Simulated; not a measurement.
# Ru6Ti2H2S, r2SCAN: a self-consistent calculation at fixed positions

Program: an electronic-structure code (development build), plane waves with its own PAW datasets. The cell is a stack of two films. It was generated, and needn't be a real material.

## Input

Lengths are in Å, energies in eV and positions fractional. Keys for the starting density, mixing and convergence are left out.

```yaml
crystal:
  lattice:
    - [3.898678, -0.059199, 0.091803]
    - [0.059199, -3.809043, 0.021907]
    - [0.237995, -0.056794, 10.039809]
  atoms:
    - { symbol: Ru, position: [0.920282, 0.562915, 0.088568] }
    - { symbol: Ru, position: [0.921013, 0.578139, 0.437478] }
    - { symbol: Ru, position: [0.421728, 0.069349, 0.094064] }
    - { symbol: Ru, position: [0.404531, 0.073748, 0.434315] }
    - { symbol: Ru, position: [0.900852, 0.043041, 0.250799] }
    - { symbol: Ru, position: [0.912233, 0.074885, 0.611767] }
    - { symbol: Ti, position: [0.416073, 0.550626, 0.261464] }
    - { symbol: Ti, position: [0.418199, 0.566191, 0.604571] }
    - { symbol: H, position: [0.595035, 0.703779, 0.764042] }
    - { symbol: H, position: [0.115973, 0.1891, 0.75718] }
    - { symbol: S, position: [0.629625, 0.211061, 0.917613] }
kpoints:
  mp_grid: { grid: [5, 5, 2], shift: [0.0, 0.0, 0.5] }
magnetization:
  spin_polarized: false
scf:
  occupations: { method: fermi_dirac, width: 0.0281 }
  lower_state_search: "off"
hamiltonian:
  pseudopotentials: { kind: paw }
  xc: r2scan
basis:
  ecutwfc: 500
```

## Result

- Free energy: -41288.5059 eV per cell, -3753.5005 eV per atom (its zero depends on the PAW datasets)
- Energy extrapolated to zero smearing: -41288.4947 eV per cell
- Valence electrons: 128
- k-points at the start of the run: 25
- Spin: not polarised

Electrons near each atom are the smooth valence density's integral over a sphere (radii in Å: Ru 1.40, Ti 1.40, H 0.66, S 1.32). The spheres may overlap, only waves up to 11 Å⁻¹ are summed, and the values aren't ionic charges.

| Atom | Electrons |
|---|---|
| Ru 1 | 15.36 |
| Ru 2 | 15.61 |
| Ru 3 | 15.90 |
| Ru 4 | 15.61 |
| Ru 5 | 15.72 |
| Ru 6 | 15.36 |
| Ti 7 | 11.60 |
| Ti 8 | 11.20 |
| H 9 | 0.61 |
| H 10 | 0.63 |
| S 11 | 5.64 |

Long-wave Fourier components of the smooth valence density, as its integral over the cell times exp(-iG·r), in electrons:

| h k l | d, Å | Re | Im |
|---|---|---|---|
| 0 0 1 | 10.031 | -19.0 | -33.6 |
| 0 0 2 | 5.016 | 11.4 | -21.8 |
| 1 0 0 | 3.894 | 2.34 | 5.91 |
| 0 1 0 | 3.808 | 6.24 | -5.70 |
| 1 0 1 | 3.689 | -4.40 | 1.18 |
| 1 0 -1 | 3.574 | -2.93 | 3.22 |
| 0 1 1 | 3.572 | 1.26 | -3.22 |
| 0 1 -1 | 3.548 | -2.77 | -1.30 |
| 0 0 3 | 3.344 | -0.93 | -4.28 |
| 1 0 2 | 3.148 | -0.68 | -5.46 |
| 0 1 2 | 3.048 | -3.49 | -2.88 |
| 0 1 -2 | 3.018 | -3.00 | 1.55 |
| 1 0 -2 | 3.008 | -2.82 | 2.77 |
| 1 1 0 | 2.765 | -4.17 | 3.70 |

This state isn't known to be the ground state.
